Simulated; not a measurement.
# I2Na2S4F4, r2SCAN: a self-consistent calculation at fixed positions

Program: an electronic-structure code (development build), plane waves with its own PAW datasets. The cell is a known structure type with other elements put in, at an estimated volume. It was generated, and needn't be a real material.

## Input

Lengths are in Å, energies in eV and positions fractional. Keys for the starting density, mixing and convergence are left out.

```yaml
crystal:
  lattice:
    - [3.718974, 3.904045, 0.0]
    - [3.718974, -3.904045, 0.0]
    - [0.0, 0.0, -7.890534]
  atoms:
    - { symbol: I, position: [0.53831, 0.46169, 0.75] }
    - { symbol: I, position: [0.46169, 0.53831, 0.25] }
    - { symbol: Na, position: [0.0, 0.0, 0.0] }
    - { symbol: Na, position: [0.0, 0.0, 0.5] }
    - { symbol: S, position: [0.6881, 0.3119, 0.9388] }
    - { symbol: S, position: [0.3119, 0.6881, 0.4388] }
    - { symbol: S, position: [0.3119, 0.6881, 0.0612] }
    - { symbol: S, position: [0.6881, 0.3119, 0.5612] }
    - { symbol: F, position: [0.248, 0.1736, 0.75] }
    - { symbol: F, position: [0.752, 0.8264, 0.25] }
    - { symbol: F, position: [0.1736, 0.248, 0.25] }
    - { symbol: F, position: [0.8264, 0.752, 0.75] }
kpoints:
  mp_grid: { grid: [4, 4, 3], shift: [0.0, 0.0, 0.0] }
magnetization:
  spin_polarized: false
scf:
  occupations: { method: fermi_dirac, width: 0.013 }
  lower_state_search: "off"
hamiltonian:
  pseudopotentials: { kind: paw }
  xc: r2scan
basis:
  ecutwfc: 500
```

## Result

- Free energy: -24884.0524 eV per cell, -2073.6710 eV per atom (its zero depends on the PAW datasets)
- Energy extrapolated to zero smearing: -24884.0524 eV per cell
- Valence electrons: 104
- k-points at the start of the run: 14
- Spin: not polarised

Electrons near each atom are the smooth valence density's integral over a sphere (radii in Å: I 1.40, Na 1.40, S 1.32, F 0.96). The spheres may overlap, only waves up to 11 Å⁻¹ are summed, and the values aren't ionic charges.

| Atom | Electrons |
|---|---|
| I 1 | 16.18 |
| I 2 | 16.18 |
| Na 3 | 8.34 |
| Na 4 | 8.34 |
| S 5 | 6.08 |
| S 6 | 6.08 |
| S 7 | 6.08 |
| S 8 | 6.08 |
| F 9 | 6.71 |
| F 10 | 6.71 |
| F 11 | 6.71 |
| F 12 | 6.71 |

Long-wave Fourier components of the smooth valence density, as its integral over the cell times exp(-iG·r), in electrons:

| h k l | d, Å | Re | Im |
|---|---|---|---|
| 0 1 0 | 5.386 | -11.9 | 0.00 |
| 1 0 0 | 5.386 | -11.9 | 0.00 |
| 0 1 1 | 4.448 | 10.6 | 0.00 |
| 0 1 -1 | 4.448 | -10.6 | 0.00 |
| 1 0 1 | 4.448 | -10.6 | 0.00 |
| 1 0 -1 | 4.448 | 10.6 | 0.00 |
| 0 0 2 | 3.945 | -23.2 | 0.00 |
| 1 -1 0 | 3.904 | 46.8 | 0.00 |
| 1 1 0 | 3.719 | 30.5 | 0.00 |
| 1 -1 1 | 3.499 | 24.3 | 0.00 |
| 1 -1 -1 | 3.499 | -24.3 | 0.00 |
| 0 1 2 | 3.183 | 25.0 | 0.00 |
| 0 1 -2 | 3.183 | 25.0 | 0.00 |
| 1 0 2 | 3.183 | 25.0 | 0.00 |

This state isn't known to be the ground state.
